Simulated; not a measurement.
# Mo2C3Er2, PBE: a self-consistent calculation at fixed positions

Program: an electronic-structure code (development build), plane waves with its own PAW datasets. The cell is disordered. It was generated, and needn't be a real material.

## Input

Lengths are in Å, energies in eV and positions fractional. Keys for the starting density, mixing and convergence are left out.

```yaml
crystal:
  lattice:
    - [5.092322, -0.086788, 0.481165]
    - [1.06264, 4.724777, 0.067597]
    - [0.297005, -0.629374, 4.708664]
  atoms:
    - { symbol: Mo, position: [0.120787, 0.275966, 0.951575] }
    - { symbol: Mo, position: [0.594468, 0.873156, 0.882519] }
    - { symbol: C, position: [0.765653, 0.406509, 0.732498] }
    - { symbol: Er, position: [0.047992, 0.950096, 0.43082] }
    - { symbol: Er, position: [0.534364, 0.417628, 0.263688] }
    - { symbol: C, position: [0.962502, 0.468734, 0.411756] }
    - { symbol: C, position: [0.112007, 0.738448, 0.926783] }
kpoints:
  mp_grid: { grid: [4, 4, 4], shift: [0.0, 0.0, 0.5] }
magnetization:
  spin_polarized: false
scf:
  occupations: { method: fermi_dirac }
  lower_state_search: "off"
hamiltonian:
  pseudopotentials: { kind: paw }
  xc: pbe
basis:
  ecutwfc: 420
```

## Result

- Free energy: -34831.1478 eV per cell, -4975.8783 eV per atom (its zero depends on the PAW datasets)
- Energy extrapolated to zero smearing: -34830.6472 eV per cell
- Valence electrons: 84
- k-points at the start of the run: 32
- Spin: not polarised

Electrons near each atom are the smooth valence density's integral over a sphere (radii in Å: Mo 1.40, C 1.06, Er 1.40). The spheres may overlap, only waves up to 11 Å⁻¹ are summed, and the values aren't ionic charges.

| Atom | Electrons |
|---|---|
| Mo 1 | 12.68 |
| Mo 2 | 12.43 |
| C 3 | 3.63 |
| Er 4 | 20.24 |
| Er 5 | 20.14 |
| C 6 | 3.63 |
| C 7 | 3.44 |

Long-wave Fourier components of the smooth valence density, as its integral over the cell times exp(-iG·r), in electrons:

| h k l | d, Å | Re | Im |
|---|---|---|---|
| 1 0 0 | 4.925 | 4.50 | -1.06 |
| 0 1 0 | 4.697 | 1.24 | -5.48 |
| 0 0 1 | 4.655 | 0.06 | -12.3 |
| 1 1 0 | 3.855 | 16.1 | -3.98 |
| 1 0 1 | 3.742 | -14.4 | 5.25 |
| 0 1 -1 | 3.561 | 0.41 | -14.8 |
| 1 0 -1 | 3.111 | -10.0 | -5.91 |
| 0 1 1 | 3.099 | -13.7 | 5.29 |
| 1 -1 0 | 3.074 | 20.4 | -7.88 |
| 1 1 1 | 3.014 | -15.5 | -27.5 |
| 1 1 -1 | 2.927 | -29.7 | 20.1 |
| 1 -1 1 | 2.846 | -24.8 | 2.21 |
| 2 0 0 | 2.462 | 24.6 | -24.7 |
| 2 1 0 | 2.413 | 1.16 | -6.08 |

This state isn't known to be the ground state.
